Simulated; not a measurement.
# Co2N4, ωPBEh: a self-consistent calculation at fixed positions

Program: an electronic-structure code (development build), plane waves with its own PAW datasets. The cell is a known structure type with other elements put in, at an estimated volume. It was generated, and needn't be a real material.

## Input

Lengths are in Å, energies in eV and positions fractional. Keys for the starting density, mixing and convergence are left out.

```yaml
crystal:
  lattice:
    - [-2.082063, 2.082063, 2.411785]
    - [2.082063, -2.082063, 2.411785]
    - [2.082063, 2.082063, -2.411785]
  atoms:
    - { symbol: Co, position: [0.25, 0.25, 0.0], spin: 3.0 }
    - { symbol: Co, position: [0.75, 0.75, 0.0], spin: 3.0 }
    - { symbol: "N", position: [0.1151, 0.6151, 0.7302], spin: 0.0 }
    - { symbol: "N", position: [0.6151, 0.8849, 0.5], spin: 0.0 }
    - { symbol: "N", position: [0.8849, 0.3849, 0.2698], spin: 0.0 }
    - { symbol: "N", position: [0.3849, 0.1151, 0.5], spin: 0.0 }
kpoints:
  mp_grid: { grid: [6, 6, 6], shift: [0, 0, 0] }
magnetization:
  spin_polarized: true
scf:
  occupations: { method: fermi_dirac }
hamiltonian:
  pseudopotentials: { kind: paw }
  xc: wpbeh
total_charge: 1
basis:
  ecutwfc: 420
```

## Result

- Free energy: -11796.3125 eV per cell, -1966.0521 eV per atom (its zero depends on the PAW datasets)
- Energy extrapolated to zero smearing: -11796.3014 eV per cell
- Valence electrons: 53
- k-points at the start of the run: 30
- Spin: collinear
- Total spin moment of the cell: about 4.9 μB

Electrons near each atom are the smooth valence density's integral over a sphere (radii in Å: Co 1.39, N 1.02). The spheres may overlap, only waves up to 11 Å⁻¹ are summed, and the values aren't ionic charges. The spin moments are the program's own, from other spheres that don't overlap.

| Atom | Electrons | Spin moment, μB |
|---|---|---|
| Co 1 | 17.36 | 2.56 |
| Co 2 | 17.36 | 2.56 |
| N 3 | 5.20 | -0.01 |
| N 4 | 5.20 | -0.01 |
| N 5 | 5.20 | -0.01 |
| N 6 | 5.20 | -0.01 |

Long-wave Fourier components of the smooth valence density, as its integral over the cell times exp(-iG·r), in electrons:

| h k l | d, Å | Re | Im |
|---|---|---|---|
| 0 0 1 | 2.945 | 17.5 | 0.00 |
| 1 -1 0 | 2.945 | 17.5 | 0.00 |
| 1 1 -1 | 2.412 | -11.2 | 0.00 |
| 1 -1 1 | 2.082 | 20.5 | 0.00 |
| 1 -1 -1 | 2.082 | 20.5 | 0.00 |
| 0 2 -1 | 1.866 | -21.6 | 0.00 |
| 1 1 0 | 1.866 | -21.6 | 0.00 |
| 1 1 -2 | 1.866 | -21.6 | 0.00 |
| 2 0 -1 | 1.866 | -21.6 | 0.00 |
| 0 1 1 | 1.737 | -4.17 | 0.00 |
| 0 1 -2 | 1.737 | 4.17 | 0.00 |
| 1 0 1 | 1.737 | 4.17 | 0.00 |
| 1 0 -2 | 1.737 | -4.17 | 0.00 |
| 1 -2 0 | 1.737 | 4.17 | 0.00 |

This state isn't known to be the ground state. A hybrid can settle in a wrong state on a partly filled d or f shell, so these values are doubtful.
